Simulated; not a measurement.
# SrCoHSi, a composed functional: a self-consistent calculation at fixed positions

Program: an electronic-structure code (development build), plane waves with its own PAW datasets. The cell is a known structure type with other elements put in, at an estimated volume. It was generated, and needn't be a real material.

## Input

Lengths are in Å, energies in eV and positions fractional. Keys for the starting density, mixing and convergence are left out.

```yaml
crystal:
  lattice:
    - [2.028788, 3.513962, 0.0]
    - [-2.028788, 3.513962, 0.0]
    - [0.0, 0.0, 4.846594]
  atoms:
    - { symbol: Sr, position: [0.0, 0.0, 0.0] }
    - { symbol: Co, position: [0.6667, 0.6666, 0.5494], spin: 3.0 }
    - { symbol: H, position: [0.6667, 0.6666, 0.9031] }
    - { symbol: Si, position: [0.3333, 0.3334, 0.4444] }
kpoints:
  mp_grid: { grid: [5, 5, 4], shift: [0, 0, 0] }
magnetization:
  spin_polarized: true
scf:
  occupations: { method: fermi_dirac }
hamiltonian:
  pseudopotentials: { kind: paw }
  xc: { exchange: pbe, correlation: pbe, exx: { coeff: 0.284 } }
basis:
  ecutwfc: 420
```

## Result

- Free energy: -9324.2683 eV per cell, -2331.0671 eV per atom (its zero depends on the PAW datasets)
- Energy extrapolated to zero smearing: -9324.2653 eV per cell
- Valence electrons: 32
- k-points at the start of the run: 33
- Spin: collinear
- Total spin moment of the cell: about 0.7 μB

Electrons near each atom are the smooth valence density's integral over a sphere (radii in Å: Sr 1.40, Co 1.39, H 0.66, Si 1.40). The spheres may overlap, only waves up to 11 Å⁻¹ are summed, and the values aren't ionic charges. The spin moments are the program's own, from other spheres that don't overlap.

| Atom | Electrons | Spin moment, μB |
|---|---|---|
| Sr 1 | 8.08 | -0.02 |
| Co 2 | 16.62 | 1.36 |
| H 3 | 0.69 | -0.04 |
| Si 4 | 3.29 | -0.29 |

Long-wave Fourier components of the smooth valence density, as its integral over the cell times exp(-iG·r), in electrons:

| h k l | d, Å | Re | Im |
|---|---|---|---|
| 0 0 1 | 4.847 | -8.89 | 4.23 |
| 0 1 0 | 3.514 | -2.46 | 11.1 |
| 1 0 0 | 3.514 | -2.45 | 11.1 |
| 1 1 0 | 3.514 | -2.42 | -11.1 |
| 0 1 1 | 2.845 | 6.39 | -10.7 |
| 0 1 -1 | 2.845 | 14.2 | -6.89 |
| 1 0 1 | 2.845 | 6.39 | -10.7 |
| 1 0 -1 | 2.845 | 14.1 | -6.89 |
| 1 1 1 | 2.845 | 14.1 | 6.93 |
| 1 1 -1 | 2.845 | 6.36 | 10.8 |
| 0 0 2 | 2.423 | 12.9 | -5.53 |
| 1 2 0 | 2.029 | 12.5 | -0.01 |
| 1 -1 0 | 2.029 | 12.6 | -0.01 |
| 2 1 0 | 2.029 | 12.5 | -0.02 |

This state isn't known to be the ground state.
